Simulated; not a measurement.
# Li2HgCe2, PBE: a self-consistent calculation at fixed positions

Program: an electronic-structure code (development build), plane waves with its own PAW datasets. The cell is a known structure type with other elements put in, at an estimated volume. It was generated, and needn't be a real material.

## Input

Lengths are in Å, energies in eV and positions fractional. Keys for the starting density, mixing and convergence are left out.

```yaml
crystal:
  lattice:
    - [0.0, 3.65707356, 0.0]
    - [4.67261284, 0.0, 0.0]
    - [2.33630642, 1.82853629, -5.99496504]
  atoms:
    - { symbol: Li, position: [0.2869, 0.7869, 0.4262] }
    - { symbol: Li, position: [0.7131, 0.2131, 0.5738] }
    - { symbol: Hg, position: [0.0, 0.5, 0.0] }
    - { symbol: Ce, position: [0.3577, 0.3577, 0.2846] }
    - { symbol: Ce, position: [0.6423, 0.6423, 0.7154] }
kpoints:
  mp_grid: { grid: [5, 4, 3], shift: [0.0, 0.5, 0.0] }
magnetization:
  spin_polarized: true
scf:
  occupations: { method: gaussian, width: 0.2709 }
hamiltonian:
  pseudopotentials: { kind: paw }
  xc: pbe
basis:
  ecutwfc: 420
```

## Result

- Free energy: -27363.9877 eV per cell, -5472.7975 eV per atom (its zero depends on the PAW datasets)
- Energy extrapolated to zero smearing: -27363.7910 eV per cell
- Valence electrons: 50
- k-points at the start of the run: 30
- Spin: collinear
- Total spin moment of the cell: about -0.9 μB

Electrons near each atom are the smooth valence density's integral over a sphere (radii in Å: Li 1.40, Hg 1.40, Ce 1.40). The spheres may overlap, only waves up to 11 Å⁻¹ are summed, and the values aren't ionic charges. The spin moments are the program's own, from other spheres that don't overlap.

| Atom | Electrons | Spin moment, μB |
|---|---|---|
| Li 1 | 3.36 | -0.03 |
| Li 2 | 3.36 | -0.03 |
| Hg 3 | 19.38 | -0.01 |
| Ce 4 | 9.91 | -0.30 |
| Ce 5 | 9.91 | -0.30 |

Long-wave Fourier components of the smooth valence density, as its integral over the cell times exp(-iG·r), in electrons:

| h k l | d, Å | Re | Im |
|---|---|---|---|
| 0 0 1 | 5.995 | 8.97 | 0.00 |
| 0 1 0 | 4.354 | -23.9 | 0.00 |
| 0 1 1 | 4.354 | -23.9 | 0.00 |
| 1 0 0 | 3.498 | 5.96 | 0.00 |
| 1 0 1 | 3.498 | 5.96 | 0.00 |
| 0 1 2 | 3.037 | -6.49 | 0.00 |
| 0 1 -1 | 3.037 | -6.49 | 0.00 |
| 0 0 2 | 2.998 | 6.54 | 0.00 |
| 1 1 1 | 2.880 | -6.93 | 0.00 |
| 1 -1 0 | 2.880 | -6.93 | 0.00 |
| 1 0 2 | 2.698 | 19.9 | 0.00 |
| 1 0 -1 | 2.698 | 19.9 | 0.00 |
| 1 1 0 | 2.596 | -9.24 | 0.00 |
| 1 1 2 | 2.596 | -9.24 | 0.00 |

This state isn't known to be the ground state. An open f shell has many self-consistent states, and a run often ends in a higher one.
